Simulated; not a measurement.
# Br4Be2, a composed functional: a self-consistent calculation at fixed positions

Program: an electronic-structure code (development build), plane waves with its own PAW datasets. The cell is a known structure type with other elements put in, at an estimated volume. It was generated, and needn't be a real material.

## Input

Lengths are in Å, energies in eV and positions fractional. Keys for the starting density, mixing and convergence are left out.

```yaml
crystal:
  lattice:
    - [0.0, 0.0, 5.502617]
    - [5.493499, 0.0, 0.0]
    - [2.74675, 5.158875, -2.751309]
  atoms:
    - { symbol: Br, position: [0.11811, 0.1032, 0.23622] }
    - { symbol: Br, position: [0.88189, 0.8968, 0.76378] }
    - { symbol: Br, position: [0.38189, 0.33942, 0.76378] }
    - { symbol: Br, position: [0.61811, 0.66058, 0.23622] }
    - { symbol: Be, position: [0.25, 0.0, 0.0] }
    - { symbol: Be, position: [0.75, 0.0, 0.0] }
kpoints:
  mp_grid: { grid: [4, 4, 4], shift: [0.0, 0.0, 0.0] }
magnetization:
  spin_polarized: false
scf:
  occupations: { method: fermi_dirac }
  lower_state_search: "off"
hamiltonian:
  pseudopotentials: { kind: paw }
  xc: { exchange: r2scan, correlation: pbesol }
basis:
  ecutwfc: 500
```

## Result

- Free energy: -11391.2473 eV per cell, -1898.5412 eV per atom (its zero depends on the PAW datasets)
- Energy extrapolated to zero smearing: -11391.2473 eV per cell
- Valence electrons: 32
- k-points at the start of the run: 18
- Spin: not polarised

Electrons near each atom are the smooth valence density's integral over a sphere (radii in Å: Br 1.40, Be 1.31). The spheres may overlap, only waves up to 11 Å⁻¹ are summed, and the values aren't ionic charges.

| Atom | Electrons |
|---|---|
| Br 1 | 6.21 |
| Br 2 | 6.21 |
| Br 3 | 6.21 |
| Br 4 | 6.21 |
| Be 5 | 2.11 |
| Be 6 | 2.11 |

Long-wave Fourier components of the smooth valence density, as its integral over the cell times exp(-iG·r), in electrons:

| h k l | d, Å | Re | Im |
|---|---|---|---|
| 0 0 1 | 5.159 | 4.21 | 0.00 |
| 0 1 0 | 4.849 | 4.82 | 0.00 |
| 0 1 1 | 4.849 | 4.82 | 0.00 |
| 1 -1 0 | 3.105 | 12.0 | 0.00 |
| 1 1 1 | 3.105 | -12.0 | 0.00 |
| 1 1 -1 | 3.105 | 12.0 | 0.00 |
| 1 -1 -2 | 3.105 | -12.0 | 0.00 |
| 0 1 -1 | 2.915 | -0.52 | 0.00 |
| 0 1 2 | 2.915 | -0.52 | 0.00 |
| 2 0 -1 | 2.751 | 9.06 | 0.00 |
| 0 2 1 | 2.747 | -8.05 | 0.00 |
| 0 0 2 | 2.579 | -7.38 | 0.00 |
| 2 0 0 | 2.428 | 0.25 | 0.00 |
| 2 0 -2 | 2.428 | 0.25 | 0.00 |

This state isn't known to be the ground state.
